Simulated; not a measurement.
# GeBaSe4Ag2, a composed functional: a self-consistent calculation at fixed positions

Program: an electronic-structure code (development build), plane waves with its own PAW datasets. The cell is a crystal's, with a point defect. It was generated, and needn't be a real material.

## Input

Lengths are in Å, energies in eV and positions fractional. Keys for the starting density, mixing and convergence are left out.

```yaml
crystal:
  lattice:
    - [-3.385716, 3.483134, 3.979099]
    - [3.394066, -3.46449, 3.969832]
    - [3.409078, 3.487192, -3.962691]
  atoms:
    - { symbol: Ge, position: [0.497659, 0.5098, 0.99514] }
    - { symbol: Ba, position: [0.005252, 0.006637, 0.004935] }
    - { symbol: Se, position: [0.710772, 0.207923, 0.502443] }
    - { symbol: Ag, position: [0.290704, 0.777793, 0.497687] }
    - { symbol: Se, position: [0.858919, 0.850434, 0.386877] }
    - { symbol: Se, position: [0.474556, 0.449871, 0.606076] }
    - { symbol: Ag, position: [0.150052, 0.532915, 0.003034] }
    - { symbol: Se, position: [0.53797, 0.153513, 0.011937] }
kpoints:
  mp_grid: { grid: [4, 4, 4], shift: [0.0, 0.5, 0.5] }
magnetization:
  spin_polarized: false
scf:
  occupations: { method: gaussian, width: 0.0159 }
  lower_state_search: "off"
hamiltonian:
  pseudopotentials: { kind: paw }
  xc:
    exchange: { pbe: { weight: 1.0, kappa: 0.618, mu: 0.2608 } }
    correlation: lyp
basis:
  ecutwfc: 420
```

## Result

- Free energy: -47454.7275 eV per cell, -5931.8409 eV per atom (its zero depends on the PAW datasets)
- Energy extrapolated to zero smearing: -47454.7272 eV per cell
- Valence electrons: 126
- k-points at the start of the run: 32
- Spin: not polarised

Electrons near each atom are the smooth valence density's integral over a sphere (radii in Å: Ge 1.40, Ba 1.40, Se 1.40, Ag 1.40). The spheres may overlap, only waves up to 11 Å⁻¹ are summed, and the values aren't ionic charges.

| Atom | Electrons |
|---|---|
| Ge 1 | 13.54 |
| Ba 2 | 7.40 |
| Se 3 | 15.09 |
| Ag 4 | 18.13 |
| Se 5 | 15.20 |
| Se 6 | 15.27 |
| Ag 7 | 18.34 |
| Se 8 | 15.18 |

Long-wave Fourier components of the smooth valence density, as the integral over the cell of the density times exp(-iG·r), in electrons:

| h k l | d, Å | Re | Im |
|---|---|---|---|
| 1 0 0 | 5.253 | -21.8 | -4.28 |
| 0 1 -1 | 5.229 | -25.5 | -1.18 |
| 0 1 0 | 5.174 | -12.1 | 2.06 |
| 1 0 -1 | 5.163 | -5.60 | -0.43 |
| 0 0 1 | 4.885 | -2.96 | -1.67 |
| 1 -1 0 | 4.852 | -6.65 | 1.44 |
| 1 1 -1 | 3.974 | -30.7 | 1.12 |
| 1 -1 1 | 3.485 | 3.31 | 3.47 |
| 1 -1 -1 | 3.401 | 2.66 | 2.28 |
| 1 1 0 | 3.090 | 32.5 | 37.3 |
| 2 0 -1 | 3.077 | 28.9 | -36.7 |
| 1 1 -2 | 3.076 | 30.6 | 35.2 |
| 0 2 -1 | 3.072 | 36.1 | -37.0 |
| 1 0 1 | 2.901 | 5.43 | -21.8 |

This state isn't known to be the ground state.
